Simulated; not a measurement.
# LuNaS2, PBE: a self-consistent calculation at fixed positions

Program: an electronic-structure code (development build), plane waves with its own PAW datasets. The cell is a known structure type with other elements put in, at an estimated volume. It was generated, and needn't be a real material.

## Input

Lengths are in Å, energies in eV and positions fractional. Keys for the starting density, mixing and convergence are left out.

```yaml
crystal:
  lattice:
    - [3.685612, 0.0, 0.0]
    - [-1.842806, 3.191839, 0.0]
    - [-1.842806, 1.063946, 6.804085]
  atoms:
    - { symbol: Lu, position: [0.5, 0.5, 0.5] }
    - { symbol: Na, position: [0.0, 0.0, 0.0] }
    - { symbol: S, position: [0.23369, 0.76631, 0.70107] }
    - { symbol: S, position: [0.76631, 0.23369, 0.29893] }
kpoints:
  mp_grid: { grid: [6, 6, 3], shift: [0.0, 0.0, 0.0] }
magnetization:
  spin_polarized: false
scf:
  occupations: { method: fermi_dirac }
  lower_state_search: "off"
hamiltonian:
  pseudopotentials: { kind: paw }
  xc: pbe
basis:
  ecutwfc: 420
```

## Result

- Free energy: -18029.6061 eV per cell, -4507.4015 eV per atom (its zero depends on the PAW datasets)
- Energy extrapolated to zero smearing: -18029.6061 eV per cell
- Valence electrons: 46
- k-points at the start of the run: 34
- Spin: not polarised

Electrons near each atom are the smooth valence density's integral over a sphere (radii in Å: Lu 1.40, Na 1.40, S 1.32). The spheres may overlap, only waves up to 11 Å⁻¹ are summed, and the values aren't ionic charges.

| Atom | Electrons |
|---|---|
| Lu 1 | 23.22 |
| Na 2 | 8.24 |
| S 3 | 5.58 |
| S 4 | 5.58 |

Long-wave Fourier components of the smooth valence density, as its integral over the cell times exp(-iG·r), in electrons:

| h k l | d, Å | Re | Im |
|---|---|---|---|
| 0 0 1 | 6.804 | -17.7 | 0.00 |
| 0 0 2 | 3.402 | 20.0 | 0.00 |
| 1 0 0 | 3.154 | -10.3 | 0.00 |
| 1 -1 -1 | 3.154 | -10.3 | 0.00 |
| 0 1 0 | 3.154 | -10.3 | 0.00 |
| 0 1 1 | 3.046 | 18.6 | 0.00 |
| 1 0 -1 | 3.046 | 18.6 | 0.00 |
| 1 -1 0 | 3.046 | 18.6 | 0.00 |
| 1 0 1 | 2.706 | 26.6 | 0.00 |
| 0 1 -1 | 2.706 | 26.6 | 0.00 |
| 1 -1 -2 | 2.706 | 26.6 | 0.00 |
| 0 1 2 | 2.514 | -7.35 | 0.00 |
| 1 0 -2 | 2.514 | -7.35 | 0.00 |
| 1 -1 1 | 2.514 | -7.35 | 0.00 |

This state isn't known to be the ground state.
